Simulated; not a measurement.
# Tm2Ni2Co4, r2SCAN: a self-consistent calculation at fixed positions

Program: an electronic-structure code (development build), plane waves with its own PAW datasets. The cell is a known structure type with other elements put in, then strained and with its atoms displaced. It was generated, and needn't be a real material.

## Input

Lengths are in Å, energies in eV and positions fractional. Keys for the starting density, mixing and convergence are left out.

```yaml
crystal:
  lattice:
    - [3.767536, 0.036351, -0.077373]
    - [1.839463, -4.699086, 0.085001]
    - [0.153041, 0.200724, -7.83537]
  atoms:
    - { symbol: Tm, position: [0.405395, 0.124974, 0.742491] }
    - { symbol: Tm, position: [0.554617, 0.87311, 0.248072] }
    - { symbol: Ni, position: [0.728458, 0.549305, 0.732357] }
    - { symbol: Ni, position: [0.270339, 0.446931, 0.240505] }
    - { symbol: Co, position: [0.15304, 0.686934, 0.950691] }
    - { symbol: Co, position: [0.863129, 0.30104, 0.440552] }
    - { symbol: Co, position: [0.845644, 0.320798, 0.04615] }
    - { symbol: Co, position: [0.152816, 0.69945, 0.558347] }
kpoints:
  mp_grid: { grid: [5, 4, 3], shift: [0.0, 0.5, 0.0] }
magnetization:
  spin_polarized: false
scf:
  occupations: { method: fermi_dirac }
  lower_state_search: standard
hamiltonian:
  pseudopotentials: { kind: paw }
  xc: r2scan
basis:
  ecutwfc: 500
```

## Result

- Free energy: -58055.8954 eV per cell, -7256.9869 eV per atom (its zero depends on the PAW datasets)
- Energy extrapolated to zero smearing: -58055.2905 eV per cell
- Valence electrons: 150
- k-points at the start of the run: 30
- Spin: not polarised

Electrons near each atom are the smooth valence density's integral over a sphere (radii in Å: Tm 1.40, Ni 1.38, Co 1.39). The spheres may overlap, only waves up to 11 Å⁻¹ are summed, and the values aren't ionic charges.

| Atom | Electrons |
|---|---|
| Tm 1 | 20.88 |
| Tm 2 | 20.87 |
| Ni 3 | 17.71 |
| Ni 4 | 17.70 |
| Co 5 | 16.37 |
| Co 6 | 16.37 |
| Co 7 | 16.39 |
| Co 8 | 16.40 |

Long-wave Fourier components of the smooth valence density, as its integral over the cell times exp(-iG·r), in electrons:

| h k l | d, Å | Re | Im |
|---|---|---|---|
| 0 0 1 | 7.823 | -0.89 | 0.10 |
| 0 1 0 | 4.712 | -24.8 | 0.12 |
| 0 1 -1 | 4.131 | -1.25 | -0.11 |
| 0 1 1 | 3.948 | -3.83 | 0.32 |
| 0 0 2 | 3.911 | -21.5 | -6.68 |
| 1 0 0 | 3.518 | -2.01 | -4.63 |
| 1 1 0 | 3.475 | -8.45 | -5.40 |
| 1 0 1 | 3.277 | 0.49 | 0.55 |
| 1 1 1 | 3.197 | 2.88 | 2.19 |
| 1 1 -1 | 3.156 | -2.78 | 2.73 |
| 1 0 -1 | 3.143 | -0.78 | -2.47 |
| 0 1 -2 | 3.088 | -14.0 | -2.93 |
| 0 1 2 | 2.937 | -8.04 | 3.39 |
| 1 0 2 | 2.691 | 50.2 | 6.16 |

This state isn't known to be the ground state.
